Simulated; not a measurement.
# Pr6Ga6Mg6, a composed functional: a self-consistent calculation at fixed positions

Program: an electronic-structure code (development build), plane waves with its own PAW datasets. The cell is disordered. It was generated, and needn't be a real material.

## Input

Lengths are in Å, energies in eV and positions fractional. Keys for the starting density, mixing and convergence are left out.

```yaml
crystal:
  lattice:
    - [9.244189, 0.179292, 0.594936]
    - [-1.25065, 6.28828, 2.209167]
    - [-1.967201, 0.028462, 8.198521]
  atoms:
    - { symbol: Pr, position: [0.740679, 0.170854, 0.7522] }
    - { symbol: Pr, position: [0.191136, 0.007381, 0.284832] }
    - { symbol: Pr, position: [0.919418, 0.727975, 0.033128] }
    - { symbol: Pr, position: [0.24114, 0.521936, 0.969699] }
    - { symbol: Pr, position: [0.017669, 0.043787, 0.595541] }
    - { symbol: Pr, position: [0.384954, 0.030845, 0.769055] }
    - { symbol: Ga, position: [0.13898, 0.115909, 0.91357] }
    - { symbol: Ga, position: [0.452716, 0.267834, 0.402993] }
    - { symbol: Ga, position: [0.197988, 0.43321, 0.336488] }
    - { symbol: Ga, position: [0.942343, 0.272674, 0.047123] }
    - { symbol: Ga, position: [0.636503, 0.501376, 0.199999] }
    - { symbol: Ga, position: [0.7952, 0.195679, 0.292779] }
    - { symbol: Mg, position: [0.415795, 0.756959, 0.211676] }
    - { symbol: Mg, position: [0.480917, 0.195242, 0.093552] }
    - { symbol: Mg, position: [0.43932, 0.54131, 0.564084] }
    - { symbol: Mg, position: [0.579391, 0.62154, 0.857745] }
    - { symbol: Mg, position: [0.940382, 0.565091, 0.737715] }
    - { symbol: Mg, position: [0.991078, 0.580309, 0.42946] }
kpoints:
  mp_grid: { grid: [2, 3, 3], shift: [0.5, 0.5, 0.0] }
magnetization:
  spin_polarized: false
scf:
  occupations: { method: fermi_dirac }
  lower_state_search: "off"
hamiltonian:
  pseudopotentials: { kind: paw }
  xc: { exchange: { rpbe: 0.84, slater: 0.16 }, correlation: lda }
basis:
  ecutwfc: 420
```

## Result

- Free energy: -76241.2817 eV per cell, -4235.6268 eV per atom (its zero depends on the PAW datasets)
- Energy extrapolated to zero smearing: -76239.8942 eV per cell
- Valence electrons: 216
- k-points at the start of the run: 9
- Spin: not polarised

Electrons near each atom are the smooth valence density's integral over a sphere (radii in Å: Pr 1.40, Ga 1.40, Mg 1.40). The spheres may overlap, only waves up to 11 Å⁻¹ are summed, and the values aren't ionic charges.

| Atom | Electrons |
|---|---|
| Pr 1 | 10.50 |
| Pr 2 | 10.56 |
| Pr 3 | 10.52 |
| Pr 4 | 10.56 |
| Pr 5 | 10.55 |
| Pr 6 | 10.54 |
| Ga 7 | 12.15 |
| Ga 8 | 12.12 |
| Ga 9 | 12.12 |
| Ga 10 | 12.13 |
| Ga 11 | 12.10 |
| Ga 12 | 11.97 |
| Mg 13 | 9.02 |
| Mg 14 | 9.02 |
| Mg 15 | 8.92 |
| Mg 16 | 8.97 |
| Mg 17 | 9.13 |
| Mg 18 | 9.00 |

Long-wave Fourier components of the smooth valence density, as its integral over the cell times exp(-iG·r), in electrons:

| h k l | d, Å | Re | Im |
|---|---|---|---|
| 1 0 0 | 9.092 | 7.88 | -14.4 |
| 0 0 1 | 7.792 | 16.3 | -18.5 |
| 1 0 -1 | 6.329 | 10.7 | -2.95 |
| 0 1 0 | 6.293 | -16.8 | -32.9 |
| 0 1 1 | 6.022 | -8.60 | 19.1 |
| 1 0 1 | 5.576 | -0.46 | 12.5 |
| 1 -1 -1 | 5.514 | 1.33 | -0.87 |
| 1 -1 0 | 5.409 | 5.40 | -7.53 |
| 1 1 0 | 4.968 | 12.2 | -9.28 |
| 1 1 1 | 4.640 | -0.91 | -29.9 |
| 2 0 0 | 4.546 | 23.5 | 11.8 |
| 0 1 -1 | 4.231 | 14.4 | -12.0 |
| 2 0 -1 | 4.165 | -3.72 | -16.5 |
| 2 -1 -1 | 4.003 | -1.50 | 14.4 |

This state isn't known to be the ground state.
